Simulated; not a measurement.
# Ba8Zn8S8O8, a composed functional: a self-consistent calculation at fixed positions

Program: an electronic-structure code (development build), plane waves with its own PAW datasets. The cell is a slab in vacuum. It was generated, and needn't be a real material.

## Input

Lengths are in Å, energies in eV and positions fractional. Keys for the starting density, mixing and convergence are left out.

```yaml
crystal:
  lattice:
    - [6.852076, 0.0, 0.0]
    - [-1.202141, -7.331588, 0.0]
    - [0.0, 0.0, 29.66997392]
  atoms:
    - { symbol: Ba, position: [0.117273, 0.464213, 0.36952578] }
    - { symbol: Ba, position: [0.987946, 0.753039, 0.47812202] }
    - { symbol: Ba, position: [0.870192, 0.035027, 0.59097962] }
    - { symbol: Ba, position: [0.73994, 0.315253, 0.69889043] }
    - { symbol: Ba, position: [0.793437, 0.767093, 0.28648492] }
    - { symbol: Ba, position: [0.640596, 0.046633, 0.39744783] }
    - { symbol: Ba, position: [0.519366, 0.326957, 0.51249698] }
    - { symbol: Ba, position: [0.415728, 0.613601, 0.6176225] }
    - { symbol: Zn, position: [0.80158, 0.275279, 0.290732] }
    - { symbol: Zn, position: [0.672538, 0.537847, 0.40105908] }
    - { symbol: Zn, position: [0.55254, 0.851283, 0.5114741] }
    - { symbol: Zn, position: [0.413123, 0.115886, 0.62176211] }
    - { symbol: Zn, position: [0.100262, 0.976082, 0.36596864] }
    - { symbol: Zn, position: [0.976106, 0.253701, 0.47550659] }
    - { symbol: Zn, position: [0.853173, 0.522643, 0.58861896] }
    - { symbol: Zn, position: [0.71787, 0.802283, 0.69770672] }
    - { symbol: S, position: [0.54533, 0.391185, 0.33669454] }
    - { symbol: S, position: [0.421069, 0.653235, 0.44329613] }
    - { symbol: S, position: [0.311565, 0.947141, 0.55312343] }
    - { symbol: S, position: [0.181391, 0.234042, 0.667654] }
    - { symbol: S, position: [0.329468, 0.85324, 0.32054346] }
    - { symbol: S, position: [0.217913, 0.128392, 0.43243455] }
    - { symbol: S, position: [0.100277, 0.408879, 0.5425016] }
    - { symbol: S, position: [0.97016, 0.695403, 0.65472713] }
    - { symbol: O, position: [0.953308, 0.12307, 0.32832514] }
    - { symbol: O, position: [0.821189, 0.39391, 0.44384853] }
    - { symbol: O, position: [0.690273, 0.670533, 0.55167442] }
    - { symbol: O, position: [0.58606, 0.963307, 0.65709455] }
    - { symbol: O, position: [0.875097, 0.751608, 0.38275478] }
    - { symbol: O, position: [0.778349, 0.03543, 0.49352679] }
    - { symbol: O, position: [0.647145, 0.311799, 0.60397037] }
    - { symbol: O, position: [0.496016, 0.601233, 0.71351508] }
kpoints:
  mp_grid: { grid: [3, 3, 1], shift: [0.0, 0.0, 0.0] }
magnetization:
  spin_polarized: false
scf:
  occupations: { method: fermi_dirac }
  lower_state_search: "off"
hamiltonian:
  pseudopotentials: { kind: paw }
  xc: { exchange: { pbe: 0.59, rpbe: 0.41 }, correlation: pbe }
efield:
  axis: 3
  dipole_correction: true
basis:
  ecutwfc: 420
```

## Result

- Free energy: -85999.9500 eV per cell, -2687.4984 eV per atom (its zero depends on the PAW datasets)
- Energy extrapolated to zero smearing: -85999.7540 eV per cell
- Valence electrons: 272
- k-points at the start of the run: 5
- Spin: not polarised

Electrons near each atom are the smooth valence density's integral over a sphere (radii in Å: Ba 1.40, Zn 1.40, S 1.32, O 0.95). The spheres may overlap, only waves up to 11 Å⁻¹ are summed, and the values aren't ionic charges.

| Atom | Electrons |
|---|---|
| Ba 1 | 7.36 |
| Ba 2 | 7.37 |
| Ba 3 | 7.38 |
| Ba 4 | 7.32 |
| Ba 5 | 7.30 |
| Ba 6 | 7.35 |
| Ba 7 | 7.37 |
| Ba 8 | 7.37 |
| Zn 9 | 11.12 |
| Zn 10 | 11.55 |
| Zn 11 | 11.47 |
| Zn 12 | 11.39 |
| Zn 13 | 11.50 |
| Zn 14 | 11.73 |
| Zn 15 | 11.50 |
| Zn 16 | 11.31 |
| S 17 | 5.31 |
| S 18 | 5.33 |
| S 19 | 5.40 |
| S 20 | 5.20 |
| S 21 | 5.24 |
| S 22 | 5.38 |
| S 23 | 5.36 |
| S 24 | 5.29 |
| O 25 | 5.60 |
| O 26 | 5.66 |
| O 27 | 5.61 |
| O 28 | 5.59 |
| O 29 | 5.59 |
| O 30 | 5.63 |
| O 31 | 5.63 |
| O 32 | 5.43 |

Long-wave Fourier components of the smooth valence density, as its integral over the cell times exp(-iG·r), in electrons:

| h k l | d, Å | Re | Im |
|---|---|---|---|
| 0 0 1 | 29.670 | -191 | -1.06 |
| 0 0 2 | 14.835 | 33.4 | -0.26 |
| 0 0 3 | 9.890 | 50.6 | 1.33 |
| 0 0 4 | 7.418 | -27.6 | -0.16 |
| 0 1 0 | 7.332 | 1.65 | -1.82 |
| 0 1 1 | 7.117 | -8.77 | -1.34 |
| 0 1 -1 | 7.117 | 6.20 | 7.11 |
| 1 0 0 | 6.762 | -1.18 | 58.1 |
| 1 0 1 | 6.593 | -1.61 | -62.1 |
| 1 0 -1 | 6.593 | 1.07 | -5.77 |
| 0 1 2 | 6.573 | 1.64 | -2.15 |
| 0 1 -2 | 6.573 | -3.93 | -4.72 |
| 1 0 2 | 6.153 | 6.01 | 23.1 |
| 1 0 -2 | 6.153 | -1.68 | -33.0 |

This state isn't known to be the ground state.
